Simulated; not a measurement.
# P3SbMg2Si2, a composed functional: a self-consistent calculation at fixed positions

Program: an electronic-structure code (development build), plane waves with its own PAW datasets. The cell is a crystal's, with a point defect. It was generated, and needn't be a real material.

## Input

Lengths are in Å, energies in eV and positions fractional. Keys for the starting density, mixing and convergence are left out.

```yaml
crystal:
  lattice:
    - [-0.09094, 5.911416, 0.023307]
    - [5.931104, -0.09094, 0.151706]
    - [2.786235, 2.889674, -5.047739]
  atoms:
    - { symbol: P, position: [0.376869, 0.380849, 0.760316] }
    - { symbol: P, position: [0.614648, 0.139698, 0.246738] }
    - { symbol: Sb, position: [0.891983, 0.832793, 0.760486] }
    - { symbol: P, position: [0.133799, 0.612116, 0.250546] }
    - { symbol: Mg, position: [0.520584, 0.477274, 0.999706] }
    - { symbol: Mg, position: [0.243535, 0.736173, 0.494324] }
    - { symbol: Si, position: [0.006055, 0.99907, 0.996904] }
    - { symbol: Si, position: [0.74278, 0.245786, 0.495852] }
kpoints:
  mp_grid: { grid: [4, 4, 4], shift: [0.5, 0.5, 0.0] }
magnetization:
  spin_polarized: false
scf:
  occupations: { method: cold, width: 0.0154 }
  lower_state_search: "off"
hamiltonian:
  pseudopotentials: { kind: paw }
  xc: { exchange: { slater: 0.32, pbe: 0.68 }, correlation: lyp }
basis:
  ecutwfc: 420
```

## Result

- Free energy: -13713.9387 eV per cell, -1714.2423 eV per atom (its zero depends on the PAW datasets)
- Energy extrapolated to zero smearing: -13713.9387 eV per cell
- Valence electrons: 58
- k-points at the start of the run: 32
- Spin: not polarised

Electrons near each atom are the smooth valence density's integral over a sphere (radii in Å: P 1.39, Sb 1.40, Mg 1.40, Si 1.40). The spheres may overlap, only waves up to 11 Å⁻¹ are summed, and the values aren't ionic charges.

| Atom | Electrons |
|---|---|
| P 1 | 4.52 |
| P 2 | 4.60 |
| Sb 3 | 13.52 |
| P 4 | 4.50 |
| Mg 5 | 9.59 |
| Mg 6 | 9.50 |
| Si 7 | 3.17 |
| Si 8 | 3.15 |

Long-wave Fourier components of the smooth valence density, as its integral over the cell times exp(-iG·r), in electrons:

| h k l | d, Å | Re | Im |
|---|---|---|---|
| 0 1 0 | 5.249 | -3.67 | 12.6 |
| 1 0 0 | 5.141 | 0.86 | -0.21 |
| 0 0 1 | 5.130 | 1.11 | 8.31 |
| 1 0 1 | 5.101 | -11.6 | 14.7 |
| 0 1 1 | 5.018 | -13.4 | -2.85 |
| 1 -1 0 | 4.250 | 7.18 | -6.03 |
| 1 1 1 | 4.120 | -7.90 | -2.04 |
| 1 -1 1 | 3.323 | 21.4 | 13.4 |
| 1 1 0 | 3.281 | 15.9 | 17.2 |
| 1 -1 -1 | 3.224 | 14.3 | -18.0 |
| 1 1 2 | 3.148 | 16.7 | -13.6 |
| 0 1 -1 | 3.030 | 1.26 | -10.2 |
| 1 0 -1 | 2.972 | -1.42 | 1.64 |
| 0 2 1 | 2.962 | 2.46 | -0.08 |

This state isn't known to be the ground state.
